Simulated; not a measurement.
# O8Sn2Bi2, PBE: a self-consistent calculation at fixed positions

Program: an electronic-structure code (development build), plane waves with its own PAW datasets. The cell is a known structure type with other elements put in, at an estimated volume. It was generated, and needn't be a real material.

## Input

Lengths are in Å, energies in eV and positions fractional. Keys for the starting density, mixing and convergence are left out.

```yaml
crystal:
  lattice:
    - [4.061168, 0.0, 0.0]
    - [2.030584, -7.888547, 0.0]
    - [0.0, 0.0, -5.85426]
  atoms:
    - { symbol: O, position: [0.188, 0.624, 0.515] }
    - { symbol: O, position: [0.812, 0.376, 0.015] }
    - { symbol: O, position: [0.812, 0.376, 0.485] }
    - { symbol: O, position: [0.188, 0.624, 0.985] }
    - { symbol: Sn, position: [0.0839, 0.8322, 0.75] }
    - { symbol: Sn, position: [0.9161, 0.1678, 0.25] }
    - { symbol: Bi, position: [0.312, 0.376, 0.75] }
    - { symbol: Bi, position: [0.688, 0.624, 0.25] }
    - { symbol: O, position: [0.591, 0.818, 0.75] }
    - { symbol: O, position: [0.409, 0.182, 0.25] }
    - { symbol: O, position: [0.0, 0.0, 0.0] }
    - { symbol: O, position: [0.0, 0.0, 0.5] }
kpoints:
  mp_grid: { grid: [5, 3, 3], shift: [0.5, 0.0, 0.5] }
magnetization:
  spin_polarized: false
scf:
  occupations: { method: fermi_dirac }
  lower_state_search: "off"
hamiltonian:
  pseudopotentials: { kind: paw }
  xc: pbe
basis:
  ecutwfc: 420
```

## Result

- Free energy: -41373.5871 eV per cell, -3447.7989 eV per atom (its zero depends on the PAW datasets)
- Energy extrapolated to zero smearing: -41373.4371 eV per cell
- Valence electrons: 106
- k-points at the start of the run: 16
- Spin: not polarised

Electrons near each atom are the smooth valence density's integral over a sphere (radii in Å: O 0.95, Sn 1.40, Bi 1.40). The spheres may overlap, only waves up to 11 Å⁻¹ are summed, and the values aren't ionic charges.

| Atom | Electrons |
|---|---|
| O 1 | 5.58 |
| O 2 | 5.58 |
| O 3 | 5.58 |
| O 4 | 5.58 |
| Sn 5 | 12.79 |
| Sn 6 | 12.79 |
| Bi 7 | 12.44 |
| Bi 8 | 12.44 |
| O 9 | 5.61 |
| O 10 | 5.61 |
| O 11 | 5.67 |
| O 12 | 5.67 |

Long-wave Fourier components of the smooth valence density, as its integral over the cell times exp(-iG·r), in electrons:

| h k l | d, Å | Re | Im |
|---|---|---|---|
| 0 1 0 | 7.888 | -6.47 | 0.00 |
| 0 1 1 | 4.701 | -14.4 | 0.00 |
| 0 1 -1 | 4.701 | 14.4 | 0.00 |
| 0 2 0 | 3.944 | -5.86 | 0.00 |
| 1 0 0 | 3.933 | 18.7 | 0.00 |
| 1 1 0 | 3.933 | 18.7 | 0.00 |
| 0 2 1 | 3.271 | -37.0 | 0.00 |
| 0 2 -1 | 3.271 | 37.0 | 0.00 |
| 1 0 1 | 3.265 | 20.8 | 0.00 |
| 1 0 -1 | 3.265 | -20.8 | 0.00 |
| 1 1 1 | 3.265 | -20.8 | 0.00 |
| 1 1 -1 | 3.265 | 20.8 | 0.00 |
| 1 2 0 | 3.214 | 8.64 | 0.00 |
| 1 -1 0 | 3.214 | 8.64 | 0.00 |

This state isn't known to be the ground state.
